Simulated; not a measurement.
# Cs4Ga4H8, a composed functional: a self-consistent calculation at fixed positions

Program: an electronic-structure code (development build), plane waves with its own PAW datasets. The cell is a known structure type with other elements put in, at an estimated volume. It was generated, and needn't be a real material.

## Input

Lengths are in Å, energies in eV and positions fractional. Keys for the starting density, mixing and convergence are left out.

```yaml
crystal:
  lattice:
    - [7.642151, 0.0, 0.0]
    - [0.0, 4.597225, 0.0]
    - [0.0, 0.0, 9.788096]
  atoms:
    - { symbol: Cs, position: [0.3828, 0.25, 0.1734] }
    - { symbol: Cs, position: [0.1172, 0.75, 0.6734] }
    - { symbol: Cs, position: [0.8828, 0.25, 0.3266] }
    - { symbol: Cs, position: [0.6172, 0.75, 0.8266] }
    - { symbol: Ga, position: [0.4365, 0.25, 0.5351] }
    - { symbol: Ga, position: [0.0635, 0.75, 0.0351] }
    - { symbol: Ga, position: [0.9365, 0.25, 0.9649] }
    - { symbol: Ga, position: [0.5635, 0.75, 0.4649] }
    - { symbol: H, position: [0.2229, 0.25, 0.4822] }
    - { symbol: H, position: [0.2771, 0.75, 0.9822] }
    - { symbol: H, position: [0.7229, 0.25, 0.0178] }
    - { symbol: H, position: [0.7771, 0.75, 0.5178] }
    - { symbol: H, position: [0.1044, 0.75, 0.2056] }
    - { symbol: H, position: [0.3956, 0.25, 0.7056] }
    - { symbol: H, position: [0.6044, 0.75, 0.2944] }
    - { symbol: H, position: [0.8956, 0.25, 0.7944] }
kpoints:
  mp_grid: { grid: [3, 4, 2], shift: [0.5, 0.0, 0.5] }
magnetization:
  spin_polarized: false
scf:
  occupations: { method: methfessel_paxton, width: 0.0173 }
  lower_state_search: "off"
hamiltonian:
  pseudopotentials: { kind: paw }
  xc: { exchange: r2scan, correlation: pbe }
basis:
  ecutwfc: 500
```

## Result

- Free energy: -38034.0255 eV per cell, -2377.1266 eV per atom (its zero depends on the PAW datasets)
- Energy extrapolated to zero smearing: -38034.0255 eV per cell
- Valence electrons: 96
- k-points at the start of the run: 6
- Spin: not polarised

Electrons near each atom are the smooth valence density's integral over a sphere (radii in Å: Cs 1.40, Ga 1.40, H 0.66). The spheres may overlap, only waves up to 11 Å⁻¹ are summed, and the values aren't ionic charges.

| Atom | Electrons |
|---|---|
| Cs 1 | 6.71 |
| Cs 2 | 6.71 |
| Cs 3 | 6.71 |
| Cs 4 | 6.71 |
| Ga 5 | 12.20 |
| Ga 6 | 12.20 |
| Ga 7 | 12.20 |
| Ga 8 | 12.20 |
| H 9 | 0.67 |
| H 10 | 0.67 |
| H 11 | 0.67 |
| H 12 | 0.67 |
| H 13 | 0.66 |
| H 14 | 0.66 |
| H 15 | 0.66 |
| H 16 | 0.66 |

Long-wave Fourier components of the smooth valence density, as its integral over the cell times exp(-iG·r), in electrons:

| h k l | d, Å | Re | Im |
|---|---|---|---|
| 1 0 1 | 6.024 | 33.5 | 0.00 |
| 1 0 -1 | 6.024 | 33.5 | 0.00 |
| 0 0 2 | 4.894 | 28.0 | 0.00 |
| 0 1 1 | 4.161 | -5.03 | 0.00 |
| 0 1 -1 | 4.161 | 5.03 | 0.00 |
| 1 0 2 | 4.121 | -18.0 | 0.00 |
| 1 0 -2 | 4.121 | 18.0 | 0.00 |
| 2 0 0 | 3.821 | 27.9 | 0.00 |
| 1 1 1 | 3.655 | 13.9 | 0.00 |
| 1 1 -1 | 3.655 | 13.9 | 0.00 |
| 1 -1 1 | 3.655 | -13.9 | 0.00 |
| 1 -1 -1 | 3.655 | -13.9 | 0.00 |
| 2 0 1 | 3.559 | 4.65 | 0.00 |
| 2 0 -1 | 3.559 | -4.65 | 0.00 |

This state isn't known to be the ground state.
